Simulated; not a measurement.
# Ga2CdS4, PBE: a self-consistent calculation at fixed positions

Program: an electronic-structure code (development build), plane waves with its own PAW datasets. The cell matches entry 1537372 of the Crystallography Open Database, at 1.040 times its volume per atom.

## Input

Lengths are in Å, energies in eV and positions fractional. Keys for the starting density, mixing and convergence are left out.

```yaml
crystal:
  lattice:
    - [0.0, 5.649511, 0.0]
    - [5.649511, 0.0, 0.0]
    - [2.824756, 2.824756, -5.103406]
  atoms:
    - { symbol: Ga, position: [0.5, 0.5, 0.0] }
    - { symbol: Ga, position: [0.75, 0.25, 0.5] }
    - { symbol: Cd, position: [0.0, 0.0, 0.0] }
    - { symbol: S, position: [0.4, 0.41, 0.72] }
    - { symbol: S, position: [0.59, 0.12, 0.28] }
    - { symbol: S, position: [0.88, 0.87, 0.72] }
    - { symbol: S, position: [0.13, 0.6, 0.28] }
kpoints:
  mp_grid: { grid: [4, 4, 4], shift: [0.0, 0.0, 0.5] }
magnetization:
  spin_polarized: false
scf:
  occupations: { method: fermi_dirac, width: 0.1402 }
  lower_state_search: "off"
hamiltonian:
  pseudopotentials: { kind: paw }
  xc: pbe
basis:
  ecutwfc: 420
```

## Result

- Free energy: -19433.5444 eV per cell, -2776.2206 eV per atom (its zero depends on the PAW datasets)
- Energy extrapolated to zero smearing: -19433.5443 eV per cell
- Valence electrons: 70
- k-points at the start of the run: 12
- Spin: not polarised

Electrons near each atom are the smooth valence density's integral over a sphere (radii in Å: Ga 1.40, Cd 1.40, S 1.32). The spheres may overlap, only waves up to 11 Å⁻¹ are summed, and the values aren't ionic charges.

| Atom | Electrons |
|---|---|
| Ga 1 | 12.09 |
| Ga 2 | 12.19 |
| Cd 3 | 18.72 |
| S 4 | 5.33 |
| S 5 | 5.33 |
| S 6 | 5.33 |
| S 7 | 5.33 |

Long-wave Fourier components of the smooth valence density, as its integral over the cell times exp(-iG·r), in electrons:

| h k l | d, Å | Re | Im |
|---|---|---|---|
| 0 0 1 | 5.103 | 13.6 | 0.00 |
| 0 1 0 | 4.943 | 4.85 | -10.5 |
| 1 0 0 | 4.943 | 4.85 | 10.5 |
| 0 1 1 | 4.943 | 4.85 | 10.5 |
| 1 0 1 | 4.943 | 4.85 | -10.5 |
| 1 -1 0 | 3.995 | 15.7 | 0.00 |
| 1 1 1 | 3.995 | 15.7 | 0.00 |
| 1 -1 1 | 3.146 | 32.3 | 11.1 |
| 1 -1 -1 | 3.146 | 32.3 | -11.1 |
| 1 1 0 | 3.146 | 32.3 | 11.1 |
| 1 1 2 | 3.146 | 32.3 | -11.1 |
| 0 1 2 | 2.915 | 5.18 | -8.89 |
| 0 1 -1 | 2.915 | 5.18 | 8.89 |
| 1 0 2 | 2.915 | 5.18 | 8.89 |

This state isn't known to be the ground state.
